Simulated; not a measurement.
# Ba2ReO6MgNi2Pb2Mn2, PBE +U: a self-consistent calculation at fixed positions

Program: an electronic-structure code (development build), plane waves with its own PAW datasets. The cell is a stack of two films. It was generated, and needn't be a real material.

## Input

Lengths are in Å, energies in eV and positions fractional. Keys for the starting density, mixing and convergence are left out.

```yaml
crystal:
  lattice:
    - [5.132661, -0.086367, 0.044307]
    - [0.101671, -5.92008, 0.029797]
    - [0.077588, -0.044325, 8.953819]
  atoms:
    - { symbol: Ba, position: [0.131844, 0.210305, 0.135765] }
    - { symbol: Ba, position: [0.629259, 0.703334, 0.133725] }
    - { symbol: Re, position: [0.621312, 0.200556, 0.386335] }
    - { symbol: O, position: [0.381782, 0.452615, 0.388357] }
    - { symbol: O, position: [0.86821, 0.443997, 0.391418] }
    - { symbol: O, position: [0.864979, 0.960262, 0.386415] }
    - { symbol: O, position: [0.384974, 0.963089, 0.382393] }
    - { symbol: O, position: [0.121392, 0.714748, 0.129109] }
    - { symbol: O, position: [0.628154, 0.204046, 0.141358] }
    - { symbol: Mg, position: [0.117927, 0.711736, 0.383292] }
    - { symbol: Ni, position: [0.993117, 0.161992, 0.647417] }
    - { symbol: Ni, position: [0.498125, 0.667687, 0.858653] }
    - { symbol: Pb, position: [0.505251, 0.416653, 0.646623] }
    - { symbol: Pb, position: [0.003764, 0.911393, 0.870824] }
    - { symbol: Mn, position: [0.499818, 0.917923, 0.646533] }
    - { symbol: Mn, position: [0.001591, 0.419136, 0.86817] }
kpoints:
  mp_grid: { grid: [4, 3, 2], shift: [0.5, 0.5, 0.0] }
magnetization:
  spin_polarized: false
scf:
  occupations: { method: cold, width: 0.0789 }
  lower_state_search: "off"
hamiltonian:
  pseudopotentials: { kind: paw }
  xc: pbe
  hubbard:
    projectors: all-electron-ortho-atomic
    sites:
      - { species: Mn, l: d, u_eff: 4.45 }
      - { species: Ni, l: d, u_eff: 3.28 }
      - { species: Re, l: d, u_eff: 3.07 }
basis:
  ecutwfc: 420
```

## Result

- Free energy: -71367.2327 eV per cell, -4460.4520 eV per atom (its zero depends on the PAW datasets)
- Energy extrapolated to zero smearing: -71367.2311 eV per cell
- Valence electrons: 175
- k-points at the start of the run: 12
- Spin: not polarised

Electrons near each atom are the smooth valence density's integral over a sphere (radii in Å: Ba 1.40, Re 1.40, O 0.95, Mg 1.40, Ni 1.38, Pb 1.40, Mn 1.40). The spheres may overlap, only waves up to 11 Å⁻¹ are summed, and the values aren't ionic charges.

| Atom | Electrons |
|---|---|
| Ba 1 | 7.49 |
| Ba 2 | 7.51 |
| Re 3 | 14.41 |
| O 4 | 5.73 |
| O 5 | 5.66 |
| O 6 | 5.74 |
| O 7 | 5.71 |
| O 8 | 5.57 |
| O 9 | 5.58 |
| Mg 10 | 9.61 |
| Ni 11 | 17.45 |
| Ni 12 | 17.72 |
| Pb 13 | 12.14 |
| Pb 14 | 12.12 |
| Mn 15 | 14.07 |
| Mn 16 | 14.11 |

Eigenvalues of the Hubbard occupation matrices (for one spin):

- Re 3 5d: 0.41 0.42 0.42 0.49 0.77
- Ni 11 3d: 0.87 0.90 0.91 0.92 0.96
- Ni 12 3d: 0.88 0.91 0.92 0.94 0.96
- Mn 15 3d: 0.04 0.09 0.88 0.94 0.96
- Mn 16 3d: 0.05 0.06 0.92 0.95 0.96

Long-wave Fourier components of the smooth valence density, as its integral over the cell times exp(-iG·r), in electrons:

| h k l | d, Å | Re | Im |
|---|---|---|---|
| 0 0 1 | 8.953 | -13.3 | 16.5 |
| 0 1 0 | 5.917 | 2.30 | -3.41 |
| 1 0 0 | 5.130 | -2.90 | 3.71 |
| 0 1 1 | 4.958 | -16.3 | 18.5 |
| 0 1 -1 | 4.915 | -11.1 | 20.6 |
| 1 0 1 | 4.484 | 13.5 | -2.66 |
| 0 0 2 | 4.476 | -12.7 | 18.9 |
| 1 0 -1 | 4.419 | 10.5 | -4.00 |
| 1 1 0 | 3.943 | 19.8 | -11.9 |
| 1 -1 0 | 3.813 | -5.68 | 18.6 |
| 1 1 1 | 3.635 | 26.1 | -7.92 |
| 0 1 2 | 3.586 | -21.5 | -17.3 |
| 1 1 -1 | 3.583 | -38.5 | -14.7 |
| 0 1 -2 | 3.554 | 18.6 | 18.8 |

This state isn't known to be the ground state.
